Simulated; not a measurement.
# ZrCl6Ag2Br, PBE: a self-consistent calculation at fixed positions

Program: an electronic-structure code (development build), plane waves with its own PAW datasets. The cell is a crystal's, with a point defect. It was generated, and needn't be a real material.

## Input

Lengths are in Å, energies in eV and positions fractional. Keys for the starting density, mixing and convergence are left out.

```yaml
crystal:
  lattice:
    - [3.680561, 6.328308, 0.019436]
    - [-3.691866, 6.334835, 0.058104]
    - [-0.030223, 0.03499, 5.740942]
  atoms:
    - { symbol: Zr, position: [0.989842, 0.003256, 0.987407] }
    - { symbol: Cl, position: [0.163154, 0.654648, 0.21845] }
    - { symbol: Cl, position: [0.150153, 0.170828, 0.215736] }
    - { symbol: Cl, position: [0.669444, 0.167094, 0.208146] }
    - { symbol: Cl, position: [0.854404, 0.305182, 0.795398] }
    - { symbol: Cl, position: [0.342409, 0.81701, 0.78058] }
    - { symbol: Cl, position: [0.829145, 0.855393, 0.808001] }
    - { symbol: Ag, position: [0.30412, 0.36139, 0.75526] }
    - { symbol: Ag, position: [0.662556, 0.648214, 0.323271] }
    - { symbol: Br, position: [0.493447, 0.523068, 0.037379] }
kpoints:
  mp_grid: { grid: [3, 3, 3], shift: [0.5, 0.5, 0.0] }
magnetization:
  spin_polarized: false
scf:
  occupations: { method: fermi_dirac }
  lower_state_search: "off"
hamiltonian:
  pseudopotentials: { kind: paw }
  xc: pbe
basis:
  ecutwfc: 420
```

## Result

- Free energy: -28628.5210 eV per cell, -2862.8521 eV per atom (its zero depends on the PAW datasets)
- Energy extrapolated to zero smearing: -28628.4373 eV per cell
- Valence electrons: 99
- k-points at the start of the run: 14
- Spin: not polarised

Electrons near each atom are the smooth valence density's integral over a sphere (radii in Å: Zr 1.40, Cl 1.28, Ag 1.40, Br 1.40). The spheres may overlap, only waves up to 11 Å⁻¹ are summed, and the values aren't ionic charges.

| Atom | Electrons |
|---|---|
| Zr 1 | 10.41 |
| Cl 2 | 6.29 |
| Cl 3 | 6.23 |
| Cl 4 | 6.29 |
| Cl 5 | 6.37 |
| Cl 6 | 6.26 |
| Cl 7 | 6.34 |
| Ag 8 | 17.71 |
| Ag 9 | 17.79 |
| Br 10 | 6.32 |

Long-wave Fourier components of the smooth valence density, as its integral over the cell times exp(-iG·r), in electrons:

| h k l | d, Å | Re | Im |
|---|---|---|---|
| 0 1 0 | 6.376 | -10.3 | 0.25 |
| 1 0 0 | 6.366 | -3.34 | -0.89 |
| 1 1 0 | 6.331 | 7.49 | -0.72 |
| 0 0 1 | 5.740 | 16.5 | 0.81 |
| 0 1 1 | 4.299 | 23.8 | -4.40 |
| 1 1 1 | 4.279 | -2.42 | 5.30 |
| 1 0 -1 | 4.269 | -9.39 | -7.60 |
| 1 0 1 | 4.257 | 26.8 | -1.46 |
| 0 1 -1 | 4.234 | -5.69 | -6.96 |
| 1 1 -1 | 4.227 | 33.4 | 9.26 |
| 1 -1 0 | 3.686 | 29.7 | 8.74 |
| 1 2 0 | 3.666 | 22.5 | 2.01 |
| 2 1 0 | 3.660 | 22.5 | 6.15 |
| 0 2 0 | 3.188 | -8.55 | -1.95 |

This state isn't known to be the ground state.
